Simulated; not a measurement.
# GdMn12, r2SCAN: a self-consistent calculation at fixed positions

Program: an electronic-structure code (development build), plane waves with its own PAW datasets. The cell matches entry 8104222 of the Crystallography Open Database, at 1.031 times its volume per atom.

## Input

Lengths are in Å, energies in eV and positions fractional. Keys for the starting density, mixing and convergence are left out.

```yaml
crystal:
  lattice:
    - [0.0, 0.0, 4.830339]
    - [4.355588, -4.355588, 2.41517]
    - [4.355588, 4.355588, -2.41517]
  atoms:
    - { symbol: Gd, position: [0.0, 0.0, 0.0] }
    - { symbol: Mn, position: [0.0, 0.36, 0.36] }
    - { symbol: Mn, position: [0.36, 0.64, 0.36] }
    - { symbol: Mn, position: [0.0, 0.64, 0.64] }
    - { symbol: Mn, position: [0.64, 0.36, 0.64] }
    - { symbol: Mn, position: [0.5, 0.78, 0.78] }
    - { symbol: Mn, position: [0.28, 0.22, 0.78] }
    - { symbol: Mn, position: [0.5, 0.22, 0.22] }
    - { symbol: Mn, position: [0.72, 0.78, 0.22] }
    - { symbol: Mn, position: [0.5, 0.0, 0.5] }
    - { symbol: Mn, position: [0.5, 0.5, 0.0] }
    - { symbol: Mn, position: [0.0, 0.0, 0.5] }
    - { symbol: Mn, position: [0.0, 0.5, 0.0] }
kpoints:
  mp_grid: { grid: [4, 3, 3], shift: [0.0, 0.0, 0.0] }
magnetization:
  spin_polarized: false
scf:
  occupations: { method: fermi_dirac }
  lower_state_search: standard
hamiltonian:
  pseudopotentials: { kind: paw }
  xc: r2scan
basis:
  ecutwfc: 500
```

## Result

- Free energy: -56176.3515 eV per cell, -4321.2578 eV per atom (its zero depends on the PAW datasets)
- Energy extrapolated to zero smearing: -56175.9341 eV per cell
- Valence electrons: 198
- k-points at the start of the run: 14
- Spin: not polarised

Electrons near each atom are the smooth valence density's integral over a sphere (radii in Å: Gd 1.40, Mn 1.40). The spheres may overlap, only waves up to 11 Å⁻¹ are summed, and the values aren't ionic charges.

| Atom | Electrons |
|---|---|
| Gd 1 | 15.85 |
| Mn 2 | 14.52 |
| Mn 3 | 14.52 |
| Mn 4 | 14.52 |
| Mn 5 | 14.52 |
| Mn 6 | 14.67 |
| Mn 7 | 14.67 |
| Mn 8 | 14.67 |
| Mn 9 | 14.67 |
| Mn 10 | 14.87 |
| Mn 11 | 14.87 |
| Mn 12 | 14.87 |
| Mn 13 | 14.87 |

Long-wave Fourier components of the smooth valence density, as its integral over the cell times exp(-iG·r), in electrons:

| h k l | d, Å | Re | Im |
|---|---|---|---|
| 0 1 0 | 6.160 | -9.01 | 0.00 |
| 0 0 1 | 6.160 | -9.01 | 0.00 |
| 0 1 1 | 4.356 | -14.3 | 0.00 |
| 0 1 -1 | 4.356 | -14.3 | 0.00 |
| 1 0 0 | 4.224 | -7.01 | 0.00 |
| 1 0 -1 | 4.224 | -7.01 | 0.00 |
| 1 1 0 | 4.224 | -7.01 | 0.00 |
| 1 1 -1 | 4.224 | -7.01 | 0.00 |
| 0 2 0 | 3.080 | 5.80 | 0.00 |
| 0 0 2 | 3.080 | 5.80 | 0.00 |
| 1 2 0 | 3.032 | 8.88 | 0.00 |
| 1 2 -1 | 3.032 | 8.88 | 0.00 |
| 1 0 1 | 3.032 | 8.88 | 0.00 |
| 1 0 -2 | 3.032 | 8.88 | 0.00 |

This state isn't known to be the ground state.
